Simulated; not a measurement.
# VF3K, PBE0: a self-consistent calculation at fixed positions

Program: an electronic-structure code (development build), plane waves with its own PAW datasets. The cell matches entry 4344527 of the Crystallography Open Database, at 0.964 times its volume per atom.

## Input

Lengths are in Å, energies in eV and positions fractional. Keys for the starting density, mixing and convergence are left out.

```yaml
crystal:
  lattice:
    - [4.08060516, 0.0, 0.0]
    - [0.0, 4.08060516, 0.0]
    - [0.0, 0.0, 4.08060516]
  atoms:
    - { symbol: V, position: [0.5, 0.5, 0.5], spin: 2.0 }
    - { symbol: F, position: [0.5, 0.5, 0.0], spin: 0.0 }
    - { symbol: F, position: [0.0, 0.5, 0.5], spin: 0.0 }
    - { symbol: F, position: [0.5, 0.0, 0.5], spin: 0.0 }
    - { symbol: K, position: [0.0, 0.0, 0.0], spin: 0.0 }
kpoints:
  mp_grid: { grid: [5, 5, 5], shift: [0, 0, 0] }
magnetization:
  spin_polarized: true
scf:
  occupations: { method: fermi_dirac }
hamiltonian:
  pseudopotentials: { kind: paw }
  xc: pbe0
basis:
  ecutwfc: 420
```

## Result

- Free energy: -6881.7442 eV per cell, -1376.3488 eV per atom (its zero depends on the PAW datasets)
- Energy extrapolated to zero smearing: -6881.7442 eV per cell
- Valence electrons: 43
- k-points at the start of the run: 10
- Spin: collinear
- Total spin moment of the cell: about 3.0 μB

Electrons near each atom are the smooth valence density's integral over a sphere (radii in Å: V 1.40, F 0.96, K 1.40). The spheres may overlap, only waves up to 11 Å⁻¹ are summed, and the values aren't ionic charges. The spin moments are the program's own, from other spheres that don't overlap.

| Atom | Electrons | Spin moment, μB |
|---|---|---|
| V 1 | 12.48 | 2.24 |
| F 2 | 6.79 | 0.03 |
| F 3 | 6.79 | 0.03 |
| F 4 | 6.79 | 0.03 |
| K 5 | 7.83 | 0.00 |

Long-wave Fourier components of the smooth valence density, as its integral over the cell times exp(-iG·r), in electrons:

| h k l | d, Å | Re | Im |
|---|---|---|---|
| 0 0 1 | 4.081 | -9.85 | 0.00 |
| 0 1 0 | 4.081 | -9.85 | 0.00 |
| 1 0 0 | 4.081 | -9.85 | 0.00 |
| 0 1 1 | 2.885 | 7.62 | 0.00 |
| 0 1 -1 | 2.885 | 7.62 | 0.00 |
| 1 0 1 | 2.885 | 7.62 | 0.00 |
| 1 0 -1 | 2.885 | 7.62 | 0.00 |
| 1 1 0 | 2.885 | 7.62 | 0.00 |
| 1 -1 0 | 2.885 | 7.62 | 0.00 |
| 1 1 1 | 2.356 | 11.0 | 0.00 |
| 1 1 -1 | 2.356 | 11.0 | 0.00 |
| 1 -1 1 | 2.356 | 11.0 | 0.00 |
| 1 -1 -1 | 2.356 | 11.0 | 0.00 |
| 0 0 2 | 2.040 | 21.3 | 0.00 |

This state isn't known to be the ground state. A hybrid can settle in a wrong state on a partly filled d or f shell, so these values are doubtful.
